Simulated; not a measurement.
# Cr4S8Cd2, PBE: a self-consistent calculation at fixed positions

Program: an electronic-structure code (development build), plane waves with its own PAW datasets. The cell is disordered. It was generated, and needn't be a real material.

## Input

Lengths are in Å, energies in eV and positions fractional. Keys for the starting density, mixing and convergence are left out.

```yaml
crystal:
  lattice:
    - [6.418556, -1.482371, -0.722297]
    - [-0.019803, 6.323397, -0.121835]
    - [-0.535301, 0.519853, 6.642703]
  atoms:
    - { symbol: Cr, position: [0.281201, 0.326226, 0.063829] }
    - { symbol: Cr, position: [0.106192, 0.357412, 0.406034] }
    - { symbol: Cr, position: [0.19003, 0.052316, 0.729464] }
    - { symbol: Cr, position: [0.924217, 0.70273, 0.506649] }
    - { symbol: S, position: [0.383809, 0.018536, 0.419914] }
    - { symbol: S, position: [0.473115, 0.654904, 0.4781] }
    - { symbol: S, position: [0.26029, 0.594423, 0.743942] }
    - { symbol: S, position: [0.64068, 0.345728, 0.583649] }
    - { symbol: S, position: [0.623062, 0.836021, 0.199256] }
    - { symbol: S, position: [0.002781, 0.618071, 0.953808] }
    - { symbol: S, position: [0.738844, 0.99538, 0.596517] }
    - { symbol: S, position: [0.646375, 0.692691, 0.84094] }
    - { symbol: Cd, position: [0.84793, 0.118937, 0.979576] }
    - { symbol: Cd, position: [0.709545, 0.436758, 0.17922] }
kpoints:
  mp_grid: { grid: [3, 3, 3], shift: [0.0, 0.0, 0.5] }
magnetization:
  spin_polarized: false
scf:
  occupations: { method: fermi_dirac }
  lower_state_search: "off"
hamiltonian:
  pseudopotentials: { kind: paw }
  xc: pbe
basis:
  ecutwfc: 420
```

## Result

- Free energy: -37221.4200 eV per cell, -2658.6729 eV per atom (its zero depends on the PAW datasets)
- Energy extrapolated to zero smearing: -37221.0999 eV per cell
- Valence electrons: 144
- k-points at the start of the run: 14
- Spin: not polarised

Electrons near each atom are the smooth valence density's integral over a sphere (radii in Å: Cr 1.40, S 1.32, Cd 1.40). The spheres may overlap, only waves up to 11 Å⁻¹ are summed, and the values aren't ionic charges.

| Atom | Electrons |
|---|---|
| Cr 1 | 12.90 |
| Cr 2 | 12.87 |
| Cr 3 | 12.81 |
| Cr 4 | 12.96 |
| S 5 | 5.16 |
| S 6 | 5.36 |
| S 7 | 5.26 |
| S 8 | 5.20 |
| S 9 | 5.21 |
| S 10 | 5.15 |
| S 11 | 5.33 |
| S 12 | 5.26 |
| Cd 13 | 18.72 |
| Cd 14 | 18.84 |

Long-wave Fourier components of the smooth valence density, as its integral over the cell times exp(-iG·r), in electrons:

| h k l | d, Å | Re | Im |
|---|---|---|---|
| 0 0 1 | 6.544 | 3.83 | -4.91 |
| 1 0 0 | 6.333 | 15.3 | 13.1 |
| 0 1 0 | 6.162 | -11.4 | -17.7 |
| 1 0 -1 | 5.073 | -15.2 | 3.98 |
| 1 -1 0 | 4.993 | 13.6 | 1.73 |
| 0 1 1 | 4.518 | -8.13 | 3.32 |
| 0 1 -1 | 4.456 | 14.0 | -44.2 |
| 1 -1 -1 | 4.329 | 6.66 | 8.12 |
| 1 0 1 | 4.163 | 11.0 | 18.6 |
| 1 1 0 | 4.003 | -4.46 | -7.47 |
| 1 -1 1 | 3.687 | 3.69 | 17.0 |
| 1 1 -1 | 3.603 | 24.6 | -6.96 |
| 0 0 2 | 3.272 | 18.5 | -8.64 |
| 1 1 1 | 3.253 | 14.9 | 8.16 |

This state isn't known to be the ground state.
